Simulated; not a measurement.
# CuZr7O16, r2SCAN +U: a self-consistent calculation at fixed positions

Program: an electronic-structure code (development build), plane waves with its own PAW datasets. The cell is a crystal's, with a point defect. It was generated, and needn't be a real material.

## Input

Lengths are in Å, energies in eV and positions fractional. Keys for the starting density, mixing and convergence are left out.

```yaml
crystal:
  lattice:
    - [0.0, 5.15806034, 5.15806034]
    - [5.15806034, 0.0, 5.15806034]
    - [5.15806034, 5.15806034, 0.0]
  atoms:
    - { symbol: Cu, position: [0.0, 0.0, 0.0] }
    - { symbol: Zr, position: [0.0, 0.0, 0.5] }
    - { symbol: Zr, position: [0.0, 0.5, 0.0] }
    - { symbol: Zr, position: [0.0, 0.5, 0.5] }
    - { symbol: Zr, position: [0.5, 0.0, 0.0] }
    - { symbol: Zr, position: [0.5, 0.0, 0.5] }
    - { symbol: Zr, position: [0.5, 0.5, 0.0] }
    - { symbol: Zr, position: [0.5, 0.5, 0.5] }
    - { symbol: O, position: [0.125, 0.125, 0.125] }
    - { symbol: O, position: [0.125, 0.125, 0.625] }
    - { symbol: O, position: [0.125, 0.625, 0.125] }
    - { symbol: O, position: [0.125, 0.625, 0.625] }
    - { symbol: O, position: [0.625, 0.125, 0.125] }
    - { symbol: O, position: [0.625, 0.125, 0.625] }
    - { symbol: O, position: [0.625, 0.625, 0.125] }
    - { symbol: O, position: [0.625, 0.625, 0.625] }
    - { symbol: O, position: [0.375, 0.375, 0.375] }
    - { symbol: O, position: [0.375, 0.375, 0.875] }
    - { symbol: O, position: [0.375, 0.875, 0.375] }
    - { symbol: O, position: [0.375, 0.875, 0.875] }
    - { symbol: O, position: [0.875, 0.375, 0.375] }
    - { symbol: O, position: [0.875, 0.375, 0.875] }
    - { symbol: O, position: [0.875, 0.875, 0.375] }
    - { symbol: O, position: [0.875, 0.875, 0.875] }
kpoints:
  mp_grid: { grid: [3, 3, 3], shift: [0.0, 0.0, 0.0] }
magnetization:
  spin_polarized: true
  initial_magnetization: 1.0
scf:
  occupations: { method: fermi_dirac, width: 0.0345 }
hamiltonian:
  pseudopotentials: { kind: paw }
  xc: r2scan
  hubbard:
    projectors: all-electron-ortho-atomic
    sites: [{ species: Cu, l: d, u_eff: 3.39 }]
basis:
  ecutwfc: 500
total_charge: -2
```

## Result

- Free energy: -45104.7358 eV per cell, -1879.3640 eV per atom (its zero depends on the PAW datasets)
- Energy extrapolated to zero smearing: -45104.7358 eV per cell
- Valence electrons: 201
- k-points at the start of the run: 14 (the crystal's symmetry wasn't imposed)
- Spin: collinear

Electrons near each atom are the smooth valence density's integral over a sphere (radii in Å: Cu 1.40, Zr 1.40, O 0.95). The spheres may overlap, only waves up to 11 Å⁻¹ are summed, and the values aren't ionic charges. The spin moments are the program's own, from other spheres that don't overlap.

| Atom | Electrons | Spin moment, μB |
|---|---|---|
| Cu 1 | 18.24 | 0.77 |
| Zr 2 | 10.05 | 0.00 |
| Zr 3 | 10.05 | 0.00 |
| Zr 4 | 10.06 | 0.00 |
| Zr 5 | 10.05 | 0.00 |
| Zr 6 | 10.05 | 0.00 |
| Zr 7 | 10.05 | 0.00 |
| Zr 8 | 10.06 | 0.00 |
| O 9 | 5.78 | 0.01 |
| O 10 | 5.78 | 0.01 |
| O 11 | 5.77 | 0.08 |
| O 12 | 5.83 | 0.00 |
| O 13 | 5.78 | 0.01 |
| O 14 | 5.83 | 0.00 |
| O 15 | 5.83 | 0.00 |
| O 16 | 5.83 | 0.00 |
| O 17 | 5.83 | 0.00 |
| O 18 | 5.83 | 0.00 |
| O 19 | 5.83 | 0.00 |
| O 20 | 5.78 | 0.01 |
| O 21 | 5.83 | 0.00 |
| O 22 | 5.77 | 0.08 |
| O 23 | 5.78 | 0.01 |
| O 24 | 5.78 | 0.01 |

Eigenvalues of the Hubbard occupation matrices (spin up; spin down):

- Cu 1 3d: 0.99 0.99 0.99 1.00 1.00; 0.26 0.99 0.99 1.00 1.00

Long-wave Fourier components of the smooth valence density, as its integral over the cell times exp(-iG·r), in electrons:

| h k l | d, Å | Re | Im |
|---|---|---|---|
| 0 0 1 | 5.956 | 8.02 | 0.00 |
| 0 1 0 | 5.956 | 8.09 | 0.00 |
| 1 0 0 | 5.956 | 8.02 | 0.00 |
| 1 1 1 | 5.956 | 8.02 | 0.00 |
| 0 1 1 | 5.158 | 8.08 | 0.00 |
| 1 0 1 | 5.158 | 8.08 | 0.00 |
| 1 1 0 | 5.158 | 8.08 | 0.00 |
| 1 2 1 | 3.647 | 8.57 | 0.00 |
| 2 1 1 | 3.647 | 8.46 | 0.00 |
| 0 1 -1 | 3.647 | 8.57 | 0.00 |
| 1 0 -1 | 3.647 | 8.46 | 0.00 |
| 1 1 2 | 3.647 | 8.46 | 0.00 |
| 1 -1 0 | 3.647 | 8.57 | 0.00 |
| 0 1 2 | 3.110 | 8.48 | 0.00 |

This state isn't known to be the ground state.
